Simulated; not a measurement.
# Th2TeN2, a composed functional: a self-consistent calculation at fixed positions

Program: an electronic-structure code (development build), plane waves with its own PAW datasets. The cell matches entry 2106252 of the Crystallography Open Database, at 0.985 times its volume per atom.

## Input

Lengths are in Å, energies in eV and positions fractional. Keys for the starting density, mixing and convergence are left out.

```yaml
crystal:
  lattice:
    - [0.0, 4.073633, 0.0]
    - [4.073633, 0.0, 0.0]
    - [2.036817, 2.036817, -6.474787]
  atoms:
    - { symbol: Th, position: [0.344, 0.344, 0.312] }
    - { symbol: Th, position: [0.656, 0.656, 0.688] }
    - { symbol: Te, position: [0.0, 0.0, 0.0] }
    - { symbol: "N", position: [0.25, 0.75, 0.5] }
    - { symbol: "N", position: [0.75, 0.25, 0.5] }
kpoints:
  mp_grid: { grid: [5, 5, 3], shift: [0.0, 0.0, 0.5] }
magnetization:
  spin_polarized: false
scf:
  occupations: { method: gaussian, width: 0.1689 }
  lower_state_search: "off"
hamiltonian:
  pseudopotentials: { kind: paw }
  xc: { exchange: rpw86, correlation: lda }
basis:
  ecutwfc: 420
```

## Result

- Free energy: -34763.6230 eV per cell, -6952.7246 eV per atom (its zero depends on the PAW datasets)
- Energy extrapolated to zero smearing: -34763.6230 eV per cell
- Valence electrons: 50
- k-points at the start of the run: 24
- Spin: not polarised

Electrons near each atom are the smooth valence density's integral over a sphere (radii in Å: Th 1.40, Te 1.40, N 1.02). The spheres may overlap, only waves up to 11 Å⁻¹ are summed, and the values aren't ionic charges.

| Atom | Electrons |
|---|---|
| Th 1 | 8.67 |
| Th 2 | 8.67 |
| Te 3 | 14.34 |
| N 4 | 5.05 |
| N 5 | 5.05 |

Long-wave Fourier components of the smooth valence density, as its integral over the cell times exp(-iG·r), in electrons:

| h k l | d, Å | Re | Im |
|---|---|---|---|
| 0 0 1 | 6.475 | -2.43 | 0.00 |
| 0 1 0 | 3.886 | 5.02 | 0.00 |
| 1 0 0 | 3.886 | 5.02 | 0.00 |
| 0 1 1 | 3.886 | 5.02 | 0.00 |
| 1 0 1 | 3.886 | 5.02 | 0.00 |
| 0 0 2 | 3.237 | 11.4 | 0.00 |
| 0 1 2 | 2.963 | 16.9 | 0.00 |
| 0 1 -1 | 2.963 | 16.9 | 0.00 |
| 1 0 2 | 2.963 | 16.9 | 0.00 |
| 1 0 -1 | 2.963 | 16.9 | 0.00 |
| 1 1 1 | 2.881 | 9.27 | 0.00 |
| 1 -1 0 | 2.881 | 9.27 | 0.00 |
| 1 1 0 | 2.632 | 12.5 | 0.00 |
| 1 1 2 | 2.632 | 12.5 | 0.00 |

This state isn't known to be the ground state.
